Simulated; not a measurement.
# Zr2Se2Ge2I2O2Cl2, a composed functional: a self-consistent calculation at fixed positions

Program: an electronic-structure code (development build), plane waves with its own PAW datasets. The cell is a stack of two films. It was generated, and needn't be a real material.

## Input

Lengths are in Å, energies in eV and positions fractional. Keys for the starting density, mixing and convergence are left out.

```yaml
crystal:
  lattice:
    - [8.141141, 0.023522, -0.05729]
    - [0.011179, 3.842542, -0.009898]
    - [-0.052679, -0.01915, 7.460398]
  atoms:
    - { symbol: Zr, position: [0.938942, 0.211597, 0.348147] }
    - { symbol: Zr, position: [0.392649, 0.651298, 0.12405] }
    - { symbol: Se, position: [0.268676, 0.194999, 0.350681] }
    - { symbol: Se, position: [0.05629, 0.649772, 0.103837] }
    - { symbol: Ge, position: [0.662703, 0.183049, 0.099998] }
    - { symbol: Ge, position: [0.647732, 0.694988, 0.364561] }
    - { symbol: I, position: [0.297366, 0.18025, 0.864333] }
    - { symbol: I, position: [0.083877, 0.71465, 0.60874] }
    - { symbol: O, position: [0.151402, 0.144937, 0.626947] }
    - { symbol: O, position: [0.191853, 0.638225, 0.842913] }
    - { symbol: Cl, position: [0.534774, 0.184987, 0.632455] }
    - { symbol: Cl, position: [0.830226, 0.642654, 0.855274] }
kpoints:
  mp_grid: { grid: [3, 5, 3], shift: [0.5, 0.5, 0.0] }
magnetization:
  spin_polarized: false
scf:
  occupations: { method: fermi_dirac }
  lower_state_search: "off"
hamiltonian:
  pseudopotentials: { kind: paw }
  xc: { exchange: r2scan, correlation: pbesol }
basis:
  ecutwfc: 500
```

## Result

- Free energy: -46366.5448 eV per cell, -3863.8787 eV per atom (its zero depends on the PAW datasets)
- Energy extrapolated to zero smearing: -46366.4351 eV per cell
- Valence electrons: 144
- k-points at the start of the run: 23
- Spin: not polarised

Electrons near each atom are the smooth valence density's integral over a sphere (radii in Å: Zr 1.40, Se 1.40, Ge 1.40, I 1.40, O 0.95, Cl 1.28). The spheres may overlap, only waves up to 11 Å⁻¹ are summed, and the values aren't ionic charges.

| Atom | Electrons |
|---|---|
| Zr 1 | 9.96 |
| Zr 2 | 10.12 |
| Se 3 | 15.22 |
| Se 4 | 15.12 |
| Ge 5 | 12.78 |
| Ge 6 | 12.78 |
| I 7 | 15.50 |
| I 8 | 15.96 |
| O 9 | 6.01 |
| O 10 | 5.91 |
| Cl 11 | 6.22 |
| Cl 12 | 6.22 |

Long-wave Fourier components of the smooth valence density, as its integral over the cell times exp(-iG·r), in electrons:

| h k l | d, Å | Re | Im |
|---|---|---|---|
| 1 0 0 | 8.140 | 10.2 | -26.8 |
| 0 0 1 | 7.460 | 3.40 | -14.7 |
| 1 0 -1 | 5.539 | -22.0 | -7.75 |
| 1 0 1 | 5.462 | 8.26 | 6.52 |
| 2 0 0 | 4.070 | -11.4 | -22.7 |
| 0 1 0 | 3.842 | -3.75 | -2.45 |
| 0 0 2 | 3.730 | -3.94 | -0.50 |
| 2 0 -1 | 3.594 | -4.09 | 13.0 |
| 2 0 1 | 3.552 | -6.09 | 7.25 |
| 1 1 0 | 3.482 | -15.9 | 13.5 |
| 1 -1 0 | 3.467 | -0.70 | -18.3 |
| 0 1 -1 | 3.423 | -5.00 | -1.71 |
| 1 0 -2 | 3.409 | -1.61 | 13.4 |
| 0 1 1 | 3.409 | -9.39 | 4.91 |

This state isn't known to be the ground state.
